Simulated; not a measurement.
# Ni4Cr8S15Se, r2SCAN: a self-consistent calculation at fixed positions

Program: an electronic-structure code (development build), plane waves with its own PAW datasets. The cell is a crystal's, with a point defect. It was generated, and needn't be a real material.

## Input

Lengths are in Å, energies in eV and positions fractional. Keys for the starting density, mixing and convergence are left out.

```yaml
crystal:
  lattice:
    - [2.738986, 1.810442, 5.547256]
    - [8.989583, -2.306251, -5.592098]
    - [-0.285466, 6.964806, 0.23205]
  atoms:
    - { symbol: Ni, position: [0.230325, 0.256963, 0.247946] }
    - { symbol: Ni, position: [0.754874, 0.753367, 0.245719] }
    - { symbol: Ni, position: [0.258198, 0.250989, 0.753566] }
    - { symbol: Ni, position: [0.742993, 0.752928, 0.771477] }
    - { symbol: Cr, position: [0.876638, 0.388197, 0.880458] }
    - { symbol: Cr, position: [0.357594, 0.876218, 0.890082] }
    - { symbol: Cr, position: [0.867294, 0.384066, 0.374272] }
    - { symbol: Cr, position: [0.37569, 0.890764, 0.380676] }
    - { symbol: Cr, position: [0.648347, 0.122244, 0.616498] }
    - { symbol: Cr, position: [0.122084, 0.603372, 0.628551] }
    - { symbol: Cr, position: [0.638813, 0.111706, 0.106983] }
    - { symbol: Cr, position: [0.125266, 0.611643, 0.116933] }
    - { symbol: S, position: [0.977246, 0.232578, 0.552809] }
    - { symbol: Se, position: [0.475189, 0.746946, 0.552493] }
    - { symbol: S, position: [0.984948, 0.237405, 0.067762] }
    - { symbol: S, position: [0.466198, 0.734616, 0.054781] }
    - { symbol: S, position: [0.518358, 0.254328, 0.935947] }
    - { symbol: S, position: [0.005348, 0.741506, 0.918067] }
    - { symbol: S, position: [0.520643, 0.254407, 0.433108] }
    - { symbol: S, position: [0.03873, 0.761078, 0.423997] }
    - { symbol: S, position: [0.229559, 0.480942, 0.323996] }
    - { symbol: S, position: [0.740943, 0.974301, 0.284083] }
    - { symbol: S, position: [0.222812, 0.470467, 0.808223] }
    - { symbol: S, position: [0.729013, 0.95911, 0.795251] }
    - { symbol: S, position: [0.260484, 0.016148, 0.191502] }
    - { symbol: S, position: [0.785688, 0.528432, 0.183651] }
    - { symbol: S, position: [0.25227, 0.031758, 0.682574] }
    - { symbol: S, position: [0.766167, 0.530422, 0.697449] }
kpoints:
  mp_grid: { grid: [3, 2, 3], shift: [0.5, 0.5, 0.0] }
magnetization:
  spin_polarized: false
scf:
  occupations: { method: fermi_dirac }
  lower_state_search: "off"
hamiltonian:
  pseudopotentials: { kind: paw }
  xc: r2scan
basis:
  ecutwfc: 500
```

## Result

- Free energy: -69516.5934 eV per cell, -2482.7355 eV per atom (its zero depends on the PAW datasets)
- Energy extrapolated to zero smearing: -69515.9533 eV per cell
- Valence electrons: 290
- k-points at the start of the run: 9
- Spin: not polarised

Electrons near each atom are the smooth valence density's integral over a sphere (radii in Å: Ni 1.38, Cr 1.40, S 1.32, Se 1.40). The spheres may overlap, only waves up to 11 Å⁻¹ are summed, and the values aren't ionic charges.

| Atom | Electrons |
|---|---|
| Ni 1 | 17.75 |
| Ni 2 | 17.72 |
| Ni 3 | 17.76 |
| Ni 4 | 17.93 |
| Cr 5 | 13.54 |
| Cr 6 | 13.54 |
| Cr 7 | 13.48 |
| Cr 8 | 13.62 |
| Cr 9 | 13.45 |
| Cr 10 | 13.86 |
| Cr 11 | 13.43 |
| Cr 12 | 13.73 |
| S 13 | 5.48 |
| Se 14 | 15.29 |
| S 15 | 5.52 |
| S 16 | 5.50 |
| S 17 | 5.47 |
| S 18 | 5.61 |
| S 19 | 5.44 |
| S 20 | 5.43 |
| S 21 | 5.50 |
| S 22 | 5.42 |
| S 23 | 5.55 |
| S 24 | 5.46 |
| S 25 | 5.41 |
| S 26 | 5.55 |
| S 27 | 5.38 |
| S 28 | 5.46 |

Long-wave Fourier components of the smooth valence density, as the integral over the cell of the density times exp(-iG·r), in electrons:

| h k l | d, Å | Re | Im |
|---|---|---|---|
| 0 1 0 | 10.418 | -1.59 | 9.93 |
| 0 0 1 | 6.489 | -3.98 | 2.97 |
| 0 1 -1 | 6.191 | 2.42 | -2.86 |
| 1 0 0 | 6.146 | -3.64 | -0.71 |
| 1 -1 0 | 5.491 | -33.7 | 14.0 |
| 1 -1 1 | 5.212 | 1.88 | -8.18 |
| 0 2 0 | 5.209 | -62.1 | 1.21 |
| 1 0 1 | 5.200 | 9.77 | -2.37 |
| 1 1 0 | 5.116 | -68.5 | -9.10 |
| 0 1 1 | 5.011 | -3.68 | -6.30 |
| 0 2 -1 | 4.619 | 2.10 | 3.83 |
| 1 -2 1 | 4.262 | -8.99 | 8.94 |
| 1 1 1 | 4.241 | -5.53 | 9.03 |
| 1 -2 0 | 4.142 | 9.36 | 2.19 |

This state isn't known to be the ground state. Spin polarisation was switched off, and a magnetic state may lie much lower.
